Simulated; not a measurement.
# VO4Ca2, PBEsol: a self-consistent calculation at fixed positions

Program: an electronic-structure code (development build), plane waves with its own PAW datasets. The cell is a known structure type with other elements put in, at an estimated volume. It was generated, and needn't be a real material.

## Input

Lengths are in Å, energies in eV and positions fractional. Keys for the starting density, mixing and convergence are left out.

```yaml
crystal:
  lattice:
    - [0.0, 3.70076, 0.0]
    - [3.70076, 0.0, 0.0]
    - [1.85038, 1.85038, -5.978336]
  atoms:
    - { symbol: V, position: [0.0, 0.0, 0.0] }
    - { symbol: O, position: [0.5, 0.0, 0.0] }
    - { symbol: O, position: [0.0, 0.5, 0.0] }
    - { symbol: O, position: [0.146, 0.146, 0.708] }
    - { symbol: O, position: [0.854, 0.854, 0.292] }
    - { symbol: Ca, position: [0.354, 0.354, 0.292] }
    - { symbol: Ca, position: [0.646, 0.646, 0.708] }
kpoints:
  mp_grid: { grid: [5, 5, 3], shift: [0.0, 0.0, 0.5] }
magnetization:
  spin_polarized: false
scf:
  occupations: { method: fermi_dirac, width: 0.0843 }
  lower_state_search: "off"
hamiltonian:
  pseudopotentials: { kind: paw }
  xc: pbesol
basis:
  ecutwfc: 420
```

## Result

- Free energy: -8724.8734 eV per cell, -1246.4105 eV per atom (its zero depends on the PAW datasets)
- Energy extrapolated to zero smearing: -8724.8327 eV per cell
- Valence electrons: 57
- k-points at the start of the run: 24
- Spin: not polarised

Electrons near each atom are the smooth valence density's integral over a sphere (radii in Å: V 1.40, O 0.95, Ca 1.40). The spheres may overlap, only waves up to 11 Å⁻¹ are summed, and the values aren't ionic charges.

| Atom | Electrons |
|---|---|
| V 1 | 14.99 |
| O 2 | 5.82 |
| O 3 | 5.82 |
| O 4 | 5.73 |
| O 5 | 5.73 |
| Ca 6 | 8.51 |
| Ca 7 | 8.51 |

Long-wave Fourier components of the smooth valence density, as its integral over the cell times exp(-iG·r), in electrons:

| h k l | d, Å | Re | Im |
|---|---|---|---|
| 0 0 1 | 5.978 | 15.4 | 0.00 |
| 0 1 0 | 3.535 | 7.38 | 0.00 |
| 0 1 1 | 3.535 | 7.38 | 0.00 |
| 1 0 0 | 3.535 | 7.38 | 0.00 |
| 1 0 1 | 3.535 | 7.38 | 0.00 |
| 0 0 2 | 2.989 | -0.32 | 0.00 |
| 0 1 2 | 2.712 | 9.33 | 0.00 |
| 0 1 -1 | 2.712 | 9.33 | 0.00 |
| 1 0 2 | 2.712 | 9.33 | 0.00 |
| 1 0 -1 | 2.712 | 9.33 | 0.00 |
| 1 1 1 | 2.617 | 17.4 | 0.00 |
| 1 -1 0 | 2.617 | 17.4 | 0.00 |
| 1 1 0 | 2.397 | -5.11 | 0.00 |
| 1 1 2 | 2.397 | -5.11 | 0.00 |

This state isn't known to be the ground state.
